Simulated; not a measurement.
# Br4CdAl2, PBE: a self-consistent calculation at fixed positions

Program: an electronic-structure code (development build), plane waves with its own PAW datasets. The cell is a known structure type with other elements put in, at an estimated volume. It was generated, and needn't be a real material.

## Input

Lengths are in Å, energies in eV and positions fractional. Keys for the starting density, mixing and convergence are left out.

```yaml
crystal:
  lattice:
    - [0.0, 5.879282, 0.0]
    - [5.879282, 0.0, 0.0]
    - [2.939641, 2.939641, -5.971222]
  atoms:
    - { symbol: Br, position: [0.375, 0.375, 0.75] }
    - { symbol: Br, position: [0.625, 0.125, 0.25] }
    - { symbol: Br, position: [0.875, 0.875, 0.75] }
    - { symbol: Br, position: [0.125, 0.625, 0.25] }
    - { symbol: Cd, position: [0.0, 0.0, 0.0] }
    - { symbol: Al, position: [0.75, 0.25, 0.5] }
    - { symbol: Al, position: [0.5, 0.5, 0.0] }
kpoints:
  mp_grid: { grid: [4, 4, 3], shift: [0.0, 0.0, 0.5] }
magnetization:
  spin_polarized: false
scf:
  occupations: { method: cold, width: 0.1167 }
  lower_state_search: "off"
hamiltonian:
  pseudopotentials: { kind: paw }
  xc: pbe
basis:
  ecutwfc: 420
```

## Result

- Free energy: -20461.9910 eV per cell, -2923.1416 eV per atom (its zero depends on the PAW datasets)
- Energy extrapolated to zero smearing: -20461.9940 eV per cell
- Valence electrons: 54
- k-points at the start of the run: 26
- Spin: not polarised

Electrons near each atom are the smooth valence density's integral over a sphere (radii in Å: Br 1.40, Cd 1.40, Al 1.40). The spheres may overlap, only waves up to 11 Å⁻¹ are summed, and the values aren't ionic charges.

| Atom | Electrons |
|---|---|
| Br 1 | 6.18 |
| Br 2 | 6.18 |
| Br 3 | 6.18 |
| Br 4 | 6.18 |
| Cd 5 | 18.82 |
| Al 6 | 2.02 |
| Al 7 | 2.03 |

Long-wave Fourier components of the smooth valence density, as its integral over the cell times exp(-iG·r), in electrons:

| h k l | d, Å | Re | Im |
|---|---|---|---|
| 0 0 1 | 5.971 | 17.7 | 0.00 |
| 0 1 0 | 5.275 | 15.5 | -1.67 |
| 0 1 1 | 5.275 | 15.5 | 1.67 |
| 1 0 0 | 5.275 | 15.5 | 1.68 |
| 1 0 1 | 5.275 | 15.5 | -1.67 |
| 1 1 1 | 4.157 | 15.8 | 0.00 |
| 1 -1 0 | 4.157 | 15.8 | 0.00 |
| 1 1 0 | 3.412 | 16.1 | 14.1 |
| 1 1 2 | 3.412 | 16.1 | -14.1 |
| 1 -1 1 | 3.412 | 16.1 | 14.1 |
| 1 -1 -1 | 3.412 | 16.1 | -14.1 |
| 0 1 -1 | 3.296 | 13.5 | 0.68 |
| 1 0 -1 | 3.296 | 13.5 | -0.68 |
| 0 1 2 | 3.296 | 13.5 | -0.67 |

This state isn't known to be the ground state.
